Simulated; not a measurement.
# Se8Sr4Si2, r2SCAN: a self-consistent calculation at fixed positions

Program: an electronic-structure code (development build), plane waves with its own PAW datasets. The cell is a known structure type with other elements put in, then strained and with its atoms displaced. It was generated, and needn't be a real material.

## Input

Lengths are in Å, energies in eV and positions fractional. Keys for the starting density, mixing and convergence are left out.

```yaml
crystal:
  lattice:
    - [-9.836215, -0.018196, 0.016241]
    - [-0.015179, -5.277699, 3.724091]
    - [0.003475, 5.217858, 3.63896]
  atoms:
    - { symbol: Se, position: [0.438636, 0.144826, 0.5985] }
    - { symbol: Se, position: [0.556614, 0.561594, 0.133752] }
    - { symbol: Se, position: [0.061266, 0.141007, 0.559451] }
    - { symbol: Se, position: [0.929255, 0.601377, 0.163932] }
    - { symbol: Sr, position: [0.748747, 0.373172, 0.73749] }
    - { symbol: Sr, position: [0.245285, 0.75768, 0.359742] }
    - { symbol: Se, position: [0.743764, 0.806874, 0.694478] }
    - { symbol: Se, position: [0.247236, 0.690313, 0.843188] }
    - { symbol: Si, position: [0.743527, 0.764281, 0.325727] }
    - { symbol: Si, position: [0.247263, 0.302828, 0.746904] }
    - { symbol: Se, position: [0.759593, 0.122888, 0.277764] }
    - { symbol: Se, position: [0.245778, 0.257537, 0.089408] }
    - { symbol: Sr, position: [0.986622, 0.00936, 0.009695] }
    - { symbol: Sr, position: [0.497433, 0.989257, 0.992221] }
kpoints:
  mp_grid: { grid: [2, 3, 3], shift: [0.0, 0.5, 0.5] }
magnetization:
  spin_polarized: false
scf:
  occupations: { method: fermi_dirac }
  lower_state_search: "off"
hamiltonian:
  pseudopotentials: { kind: paw }
  xc: r2scan
basis:
  ecutwfc: 500
```

## Result

- Free energy: -59345.0583 eV per cell, -4238.9327 eV per atom (its zero depends on the PAW datasets)
- Energy extrapolated to zero smearing: -59345.0583 eV per cell
- Valence electrons: 176
- k-points at the start of the run: 10
- Spin: not polarised

Electrons near each atom are the smooth valence density's integral over a sphere (radii in Å: Se 1.40, Sr 1.40, Si 1.40). The spheres may overlap, only waves up to 11 Å⁻¹ are summed, and the values aren't ionic charges.

| Atom | Electrons |
|---|---|
| Se 1 | 15.25 |
| Se 2 | 15.12 |
| Se 3 | 15.20 |
| Se 4 | 15.24 |
| Sr 5 | 8.04 |
| Sr 6 | 8.00 |
| Se 7 | 15.23 |
| Se 8 | 15.15 |
| Si 9 | 3.62 |
| Si 10 | 3.73 |
| Se 11 | 15.23 |
| Se 12 | 15.25 |
| Sr 13 | 8.08 |
| Sr 14 | 8.05 |

Long-wave Fourier components of the smooth valence density, as the integral over the cell of the density times exp(-iG·r), in electrons:

| h k l | d, Å | Re | Im |
|---|---|---|---|
| 1 0 0 | 9.836 | 0.55 | 0.96 |
| 0 1 0 | 6.074 | 12.3 | -3.68 |
| 0 0 1 | 5.982 | 13.3 | -3.88 |
| 0 1 -1 | 5.247 | -18.3 | 2.39 |
| 1 1 0 | 5.179 | -7.74 | 1.56 |
| 1 -1 0 | 5.157 | 12.8 | 0.14 |
| 1 0 1 | 5.112 | 7.14 | -13.8 |
| 1 0 -1 | 5.109 | -13.9 | -1.74 |
| 2 0 0 | 4.918 | -20.7 | 1.67 |
| 1 1 -1 | 4.637 | -1.08 | 8.72 |
| 1 -1 1 | 4.623 | 4.00 | 0.54 |
| 2 1 0 | 3.831 | 3.33 | -7.81 |
| 2 -1 0 | 3.813 | 4.27 | 11.3 |
| 2 0 1 | 3.800 | 2.73 | -8.87 |

This state isn't known to be the ground state.
